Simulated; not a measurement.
# Rb2O6N2, PBE: a self-consistent calculation at fixed positions

Program: an electronic-structure code (development build), plane waves with its own PAW datasets. The cell is strained, with displaced atoms. It was generated, and needn't be a real material.

## Input

Lengths are in Å, energies in eV and positions fractional. Keys for the starting density, mixing and convergence are left out.

```yaml
crystal:
  lattice:
    - [5.546538, -0.012347, 0.009276]
    - [-0.011288, 5.13471, -0.004631]
    - [0.007853, -0.004289, 4.710546]
  atoms:
    - { symbol: Rb, position: [0.012815, 0.508666, 0.610862] }
    - { symbol: Rb, position: [0.50668, 0.98629, 0.399856] }
    - { symbol: O, position: [0.005998, 0.98322, 0.271485] }
    - { symbol: O, position: [0.506857, 0.499058, 0.733103] }
    - { symbol: O, position: [0.184267, 0.982143, 0.861999] }
    - { symbol: O, position: [0.783572, 0.999474, 0.903392] }
    - { symbol: O, position: [0.706447, 0.499676, 0.119123] }
    - { symbol: O, position: [0.310535, 0.507894, 0.144098] }
    - { symbol: "N", position: [0.021402, 0.015901, 0.011136] }
    - { symbol: "N", position: [0.510297, 0.486621, 0.005134] }
kpoints:
  mp_grid: { grid: [3, 4, 4], shift: [0.5, 0.5, 0.5] }
magnetization:
  spin_polarized: false
scf:
  occupations: { method: fermi_dirac, width: 0.0338 }
  lower_state_search: "off"
hamiltonian:
  pseudopotentials: { kind: paw }
  xc: pbe
basis:
  ecutwfc: 420
```

## Result

- Free energy: -10700.5804 eV per cell, -1070.0580 eV per atom (its zero depends on the PAW datasets)
- Energy extrapolated to zero smearing: -10700.5804 eV per cell
- Valence electrons: 64
- k-points at the start of the run: 24
- Spin: not polarised

Electrons near each atom are the smooth valence density's integral over a sphere (radii in Å: Rb 1.40, O 0.95, N 1.02). The spheres may overlap, only waves up to 11 Å⁻¹ are summed, and the values aren't ionic charges.

| Atom | Electrons |
|---|---|
| Rb 1 | 7.50 |
| Rb 2 | 7.51 |
| O 3 | 6.02 |
| O 4 | 5.93 |
| O 5 | 6.19 |
| O 6 | 5.72 |
| O 7 | 6.06 |
| O 8 | 5.91 |
| N 9 | 6.76 |
| N 10 | 6.67 |

Long-wave Fourier components of the smooth valence density, as the integral over the cell of the density times exp(-iG·r), in electrons:

| h k l | d, Å | Re | Im |
|---|---|---|---|
| 1 0 0 | 5.546 | -0.24 | 0.11 |
| 0 1 0 | 5.135 | -0.08 | 1.61 |
| 0 0 1 | 4.710 | 11.5 | -0.73 |
| 1 -1 0 | 3.776 | 11.6 | -0.62 |
| 1 1 0 | 3.760 | 13.1 | 0.31 |
| 1 0 1 | 3.596 | 0.30 | 2.54 |
| 1 0 -1 | 3.584 | -0.11 | 0.77 |
| 0 1 -1 | 3.474 | -0.14 | 1.63 |
| 0 1 1 | 3.468 | 0.58 | -3.04 |
| 1 -1 1 | 2.952 | 15.2 | -1.45 |
| 1 -1 -1 | 2.941 | 13.3 | 0.27 |
| 1 1 1 | 2.940 | 15.6 | -0.93 |
| 1 1 -1 | 2.937 | 14.4 | 0.09 |
| 2 0 0 | 2.773 | 7.48 | -3.24 |

This state isn't known to be the ground state.
